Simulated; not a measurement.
# VRh, r2SCAN: a self-consistent calculation at fixed positions

Program: an electronic-structure code (development build), plane waves with its own PAW datasets. The cell is a known structure type with other elements put in, at an estimated volume. It was generated, and needn't be a real material.

## Input

Lengths are in Å, energies in eV and positions fractional. Keys for the starting density, mixing and convergence are left out.

```yaml
crystal:
  lattice:
    - [2.948373, 0.0, 0.0]
    - [0.0, 2.948373, 0.0]
    - [0.0, 0.0, 2.948373]
  atoms:
    - { symbol: V, position: [0.0, 0.0, 0.0] }
    - { symbol: Rh, position: [0.5, 0.5, 0.5] }
kpoints:
  mp_grid: { grid: [6, 6, 6], shift: [0.0, 0.0, 0.0] }
magnetization:
  spin_polarized: false
scf:
  occupations: { method: fermi_dirac, width: 0.0612 }
  lower_state_search: "off"
hamiltonian:
  pseudopotentials: { kind: paw }
  xc: r2scan
basis:
  ecutwfc: 500
```

## Result

- Free energy: -9332.6090 eV per cell, -4666.3045 eV per atom (its zero depends on the PAW datasets)
- Energy extrapolated to zero smearing: -9332.5838 eV per cell
- Valence electrons: 30
- k-points at the start of the run: 20
- Spin: not polarised

Electrons near each atom are the smooth valence density's integral over a sphere (radii in Å: V 1.40, Rh 1.40). The spheres may overlap, only waves up to 11 Å⁻¹ are summed, and the values aren't ionic charges.

| Atom | Electrons |
|---|---|
| V 1 | 12.62 |
| Rh 2 | 16.70 |

Long-wave Fourier components of the smooth valence density, as the integral over the cell of the density times exp(-iG·r), in electrons:

| h k l | d, Å | Re | Im |
|---|---|---|---|
| 0 0 1 | 2.948 | -2.34 | 0.00 |
| 0 1 0 | 2.948 | -2.34 | 0.00 |
| 1 0 0 | 2.948 | -2.34 | 0.00 |
| 0 1 1 | 2.085 | 13.0 | 0.00 |
| 0 1 -1 | 2.085 | 13.0 | 0.00 |
| 1 0 1 | 2.085 | 13.0 | 0.00 |
| 1 0 -1 | 2.085 | 13.0 | 0.00 |
| 1 1 0 | 2.085 | 13.0 | 0.00 |
| 1 -1 0 | 2.085 | 13.0 | 0.00 |
| 1 1 1 | 1.702 | -0.38 | 0.00 |
| 1 1 -1 | 1.702 | -0.38 | 0.00 |
| 1 -1 1 | 1.702 | -0.38 | 0.00 |
| 1 -1 -1 | 1.702 | -0.38 | 0.00 |
| 0 0 2 | 1.474 | 7.19 | 0.00 |

This state isn't known to be the ground state.
